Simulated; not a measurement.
# Tb4P8, PBE: a self-consistent calculation at fixed positions

Program: an electronic-structure code (development build), plane waves with its own PAW datasets. The cell is a known structure type with other elements put in, then strained and with its atoms displaced. It was generated, and needn't be a real material.

## Input

Lengths are in Å, energies in eV and positions fractional. Keys for the starting density, mixing and convergence are left out.

```yaml
crystal:
  lattice:
    - [9.357629, 0.003928, -0.022452]
    - [0.002959, 7.027968, 0.005144]
    - [-0.009175, 0.00279, 3.794525]
  atoms:
    - { symbol: Tb, position: [0.842007, 0.198756, 0.12345] }
    - { symbol: Tb, position: [0.157502, 0.752943, 0.676412] }
    - { symbol: Tb, position: [0.332473, 0.272112, 0.780662] }
    - { symbol: Tb, position: [0.631741, 0.7392, 0.241063] }
    - { symbol: P, position: [0.173055, 0.090238, 0.319011] }
    - { symbol: P, position: [0.87621, 0.905352, 0.733136] }
    - { symbol: P, position: [0.669222, 0.410526, 0.712462] }
    - { symbol: P, position: [0.340511, 0.609648, 0.233208] }
    - { symbol: P, position: [0.522628, 0.14925, 0.188121] }
    - { symbol: P, position: [0.430966, 0.928355, 0.737944] }
    - { symbol: P, position: [0.024325, 0.466279, 0.777694] }
    - { symbol: P, position: [0.994673, 0.584451, 0.234629] }
kpoints:
  mp_grid: { grid: [2, 3, 5], shift: [0.0, 0.0, 0.0] }
magnetization:
  spin_polarized: false
scf:
  occupations: { method: gaussian, width: 0.0481 }
  lower_state_search: "off"
hamiltonian:
  pseudopotentials: { kind: paw }
  xc: pbe
basis:
  ecutwfc: 420
```

## Result

- Free energy: -45804.2199 eV per cell, -3817.0183 eV per atom (its zero depends on the PAW datasets)
- Energy extrapolated to zero smearing: -45804.1608 eV per cell
- Valence electrons: 116
- k-points at the start of the run: 16
- Spin: not polarised

Electrons near each atom are the smooth valence density's integral over a sphere (radii in Å: Tb 1.40, P 1.39). The spheres may overlap, only waves up to 11 Å⁻¹ are summed, and the values aren't ionic charges.

| Atom | Electrons |
|---|---|
| Tb 1 | 16.93 |
| Tb 2 | 17.26 |
| Tb 3 | 17.09 |
| Tb 4 | 16.79 |
| P 5 | 4.33 |
| P 6 | 4.36 |
| P 7 | 4.29 |
| P 8 | 4.39 |
| P 9 | 4.44 |
| P 10 | 4.44 |
| P 11 | 5.17 |
| P 12 | 5.05 |

Long-wave Fourier components of the smooth valence density, as its integral over the cell times exp(-iG·r), in electrons:

| h k l | d, Å | Re | Im |
|---|---|---|---|
| 1 0 0 | 9.357 | -0.25 | -4.86 |
| 0 1 0 | 7.028 | 1.00 | 1.21 |
| 1 1 0 | 5.622 | 1.60 | 4.04 |
| 1 -1 0 | 5.617 | -2.49 | 3.06 |
| 2 0 0 | 4.679 | -14.3 | -0.48 |
| 2 1 0 | 3.896 | 41.0 | 11.6 |
| 2 -1 0 | 3.893 | -44.5 | -0.49 |
| 0 0 1 | 3.795 | 6.80 | 2.95 |
| 1 0 -1 | 3.522 | -32.4 | 6.45 |
| 0 2 0 | 3.514 | -41.2 | -7.24 |
| 1 0 1 | 3.510 | 31.5 | 15.9 |
| 0 1 1 | 3.341 | 5.78 | -18.6 |
| 0 1 -1 | 3.337 | -2.95 | -13.0 |
| 1 2 0 | 3.291 | 9.91 | -1.29 |

This state isn't known to be the ground state.
